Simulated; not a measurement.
# In2As4Co4, PBE: a self-consistent calculation at fixed positions

Program: an electronic-structure code (development build), plane waves with its own PAW datasets. The cell is a known structure type with other elements put in, at an estimated volume. It was generated, and needn't be a real material.

## Input

Lengths are in Å, energies in eV and positions fractional. Keys for the starting density, mixing and convergence are left out.

```yaml
crystal:
  lattice:
    - [7.287396, 0.0, 0.0]
    - [0.0, 7.287396, 0.0]
    - [0.0, 0.0, 3.475013]
  atoms:
    - { symbol: In, position: [0.0, 0.0, 0.0] }
    - { symbol: In, position: [0.5, 0.5, 0.0] }
    - { symbol: As, position: [0.1703, 0.6703, 0.5] }
    - { symbol: As, position: [0.3297, 0.1703, 0.5] }
    - { symbol: As, position: [0.8297, 0.3297, 0.5] }
    - { symbol: As, position: [0.6703, 0.8297, 0.5] }
    - { symbol: Co, position: [0.3717, 0.8717, 0.0] }
    - { symbol: Co, position: [0.1283, 0.3717, 0.0] }
    - { symbol: Co, position: [0.6283, 0.1283, 0.0] }
    - { symbol: Co, position: [0.8717, 0.6283, 0.0] }
kpoints:
  mp_grid: { grid: [3, 3, 5], shift: [0.0, 0.0, 0.0] }
magnetization:
  spin_polarized: false
scf:
  occupations: { method: gaussian, width: 0.1755 }
  lower_state_search: "off"
hamiltonian:
  pseudopotentials: { kind: paw }
  xc: pbe
basis:
  ecutwfc: 420
```

## Result

- Free energy: -51121.4688 eV per cell, -5112.1469 eV per atom (its zero depends on the PAW datasets)
- Energy extrapolated to zero smearing: -51121.3736 eV per cell
- Valence electrons: 154
- k-points at the start of the run: 9
- Spin: not polarised

Electrons near each atom are the smooth valence density's integral over a sphere (radii in Å: In 1.40, As 1.40, Co 1.39). The spheres may overlap, only waves up to 11 Å⁻¹ are summed, and the values aren't ionic charges.

| Atom | Electrons |
|---|---|
| In 1 | 11.35 |
| In 2 | 11.35 |
| As 3 | 13.81 |
| As 4 | 13.81 |
| As 5 | 13.81 |
| As 6 | 13.81 |
| Co 7 | 16.32 |
| Co 8 | 16.32 |
| Co 9 | 16.32 |
| Co 10 | 16.32 |

Long-wave Fourier components of the smooth valence density, as its integral over the cell times exp(-iG·r), in electrons:

| h k l | d, Å | Re | Im |
|---|---|---|---|
| 1 1 0 | 5.153 | -20.0 | 0.00 |
| 1 -1 0 | 5.153 | -20.0 | 0.00 |
| 0 2 0 | 3.644 | -9.00 | 0.00 |
| 2 0 0 | 3.644 | -9.00 | 0.00 |
| 0 0 1 | 3.475 | 27.2 | 0.00 |
| 1 2 0 | 3.259 | 6.70 | 0.00 |
| 1 -2 0 | 3.259 | -6.70 | 0.00 |
| 2 1 0 | 3.259 | -6.70 | 0.00 |
| 2 -1 0 | 3.259 | 6.70 | 0.00 |
| 1 1 1 | 2.881 | -0.06 | 0.00 |
| 1 1 -1 | 2.881 | -0.06 | 0.00 |
| 1 -1 1 | 2.881 | -0.06 | 0.00 |
| 1 -1 -1 | 2.881 | -0.06 | 0.00 |
| 2 2 0 | 2.576 | 23.4 | 0.00 |

This state isn't known to be the ground state.
